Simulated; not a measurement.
# Pb4Y2, r2SCAN0: a self-consistent calculation at fixed positions

Program: an electronic-structure code (development build), plane waves with its own PAW datasets. The cell is strained, with displaced atoms. It was generated, and needn't be a real material.

## Input

Lengths are in Å, energies in eV and positions fractional. Keys for the starting density, mixing and convergence are left out.

```yaml
crystal:
  lattice:
    - [4.474142, 0.000487, -0.008872]
    - [2.23619, -8.091887, -0.014772]
    - [0.008677, -0.005588, -4.365633]
  atoms:
    - { symbol: Pb, position: [0.43803, 0.124123, 0.749736] }
    - { symbol: Pb, position: [0.550226, 0.865951, 0.270532] }
    - { symbol: "Y", position: [0.073695, 0.806423, 0.736749] }
    - { symbol: "Y", position: [0.920095, 0.185338, 0.273137] }
    - { symbol: Pb, position: [0.735887, 0.494627, 0.776053] }
    - { symbol: Pb, position: [0.238573, 0.495519, 0.249697] }
kpoints:
  mp_grid: { grid: [3, 1, 3], shift: [0, 0, 0] }
magnetization:
  spin_polarized: false
scf:
  occupations: { method: fermi_dirac, width: 0.0165 }
hamiltonian:
  pseudopotentials: { kind: paw }
  xc: r2scan0
basis:
  ecutwfc: 500
```

## Result

The hybrid ran on the mesh above. Its free energy and density were then corrected to a 4×3×4 mesh, by adding the change that an r2SCAN run showed between the two meshes.

- Free energy: -55394.9292 eV per cell, -9232.4882 eV per atom (its zero depends on the PAW datasets)
- Valence electrons: 78
- k-points at the start of the run: 5
- Spin: not polarised

Electrons near each atom are the smooth valence density's integral over a sphere (radii in Å: Pb 1.40, Y 1.40). The spheres may overlap, only waves up to 11 Å⁻¹ are summed, and the values aren't ionic charges.

| Atom | Electrons |
|---|---|
| Pb 1 | 12.23 |
| Pb 2 | 12.23 |
| Y 3 | 8.82 |
| Y 4 | 8.82 |
| Pb 5 | 12.12 |
| Pb 6 | 12.13 |

Long-wave Fourier components of the smooth valence density, as its integral over the cell times exp(-iG·r), in electrons:

| h k l | d, Å | Re | Im |
|---|---|---|---|
| 0 1 0 | 8.092 | -0.69 | -0.05 |
| 0 0 1 | 4.366 | -1.35 | 0.00 |
| 1 0 0 | 4.313 | -6.20 | -0.47 |
| 1 1 0 | 4.312 | -6.82 | -0.71 |
| 0 2 0 | 4.046 | 8.24 | 0.61 |
| 0 1 1 | 3.846 | -1.54 | -0.28 |
| 0 1 -1 | 3.838 | -4.31 | -0.89 |
| 1 -1 0 | 3.444 | -7.84 | -0.02 |
| 1 2 0 | 3.443 | -9.09 | -0.80 |
| 1 1 1 | 3.075 | 1.69 | 0.33 |
| 1 0 1 | 3.073 | -5.35 | -0.20 |
| 1 0 -1 | 3.063 | 4.86 | 1.73 |
| 1 1 -1 | 3.061 | -1.54 | -1.47 |
| 0 2 1 | 2.971 | 9.93 | -0.16 |

This state isn't known to be the ground state.
